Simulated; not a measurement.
# Mo2Tl4, LDA with spin-orbit coupling: a self-consistent calculation at fixed positions

Program: an electronic-structure code (development build), plane waves with its own PAW datasets. The cell is a known structure type with other elements put in, at an estimated volume. It was generated, and needn't be a real material.

## Input

Lengths are in Å, energies in eV and positions fractional. Keys for the starting density, mixing and convergence are left out.

```yaml
crystal:
  lattice:
    - [0.0, 3.580904, 0.0]
    - [4.919402, -1.790452, 0.0]
    - [-0.81446, 1.790452, -7.299976]
  atoms:
    - { symbol: Mo, position: [0.8452, 0.3922, 0.7018] }
    - { symbol: Mo, position: [0.1548, 0.6078, 0.2982] }
    - { symbol: Tl, position: [0.1665, 0.2568, 0.9688] }
    - { symbol: Tl, position: [0.8785, 0.7432, 0.0312] }
    - { symbol: Tl, position: [0.5933, 0.8021, 0.6067] }
    - { symbol: Tl, position: [0.3979, 0.1979, 0.3933] }
kpoints:
  mp_grid: { grid: [5, 4, 3], shift: [0.5, 0.0, 0.0] }
magnetization:
  noncollinear: true
  spin_orbit: true
scf:
  occupations: { method: fermi_dirac, width: 0.0581 }
hamiltonian:
  pseudopotentials: { kind: paw_fr }
  xc: lda
basis:
  ecutwfc: 420
```

## Result

- Free energy: -54405.5696 eV per cell, -9067.5949 eV per atom (its zero depends on the PAW datasets)
- Energy extrapolated to zero smearing: -54405.5350 eV per cell
- Valence electrons: 80
- k-points at the start of the run: 31
- Spin: spinor wavefunctions, with every site's spin moment under 0.01 μB

Electrons near each atom are the smooth valence density's integral over a sphere (radii in Å: Mo 1.40, Tl 1.40). The spheres may overlap, only waves up to 11 Å⁻¹ are summed, and the values aren't ionic charges.

| Atom | Electrons |
|---|---|
| Mo 1 | 12.55 |
| Mo 2 | 12.55 |
| Tl 3 | 11.59 |
| Tl 4 | 11.59 |
| Tl 5 | 11.49 |
| Tl 6 | 11.49 |

Long-wave Fourier components of the smooth valence density, as its integral over the cell times exp(-iG·r), in electrons:

| h k l | d, Å | Re | Im |
|---|---|---|---|
| 0 0 1 | 7.300 | -2.95 | 0.00 |
| 0 1 0 | 4.889 | -11.5 | 0.00 |
| 0 1 -1 | 4.288 | -5.62 | 0.00 |
| 0 1 1 | 3.869 | 3.98 | 0.00 |
| 0 0 2 | 3.650 | 3.90 | 0.00 |
| 1 0 0 | 3.304 | 6.39 | -1.67 |
| 1 -1 1 | 3.304 | 6.39 | -1.67 |
| 1 0 1 | 3.250 | -0.44 | -1.50 |
| 1 -1 0 | 3.250 | -0.44 | -1.50 |
| 0 1 -2 | 3.094 | -2.27 | 0.00 |
| 1 0 -1 | 2.817 | 27.4 | -0.45 |
| 1 -1 2 | 2.817 | 27.4 | -0.45 |
| 0 1 2 | 2.781 | 20.9 | 0.00 |
| 1 0 2 | 2.718 | 15.3 | -1.39 |

This state isn't known to be the ground state.
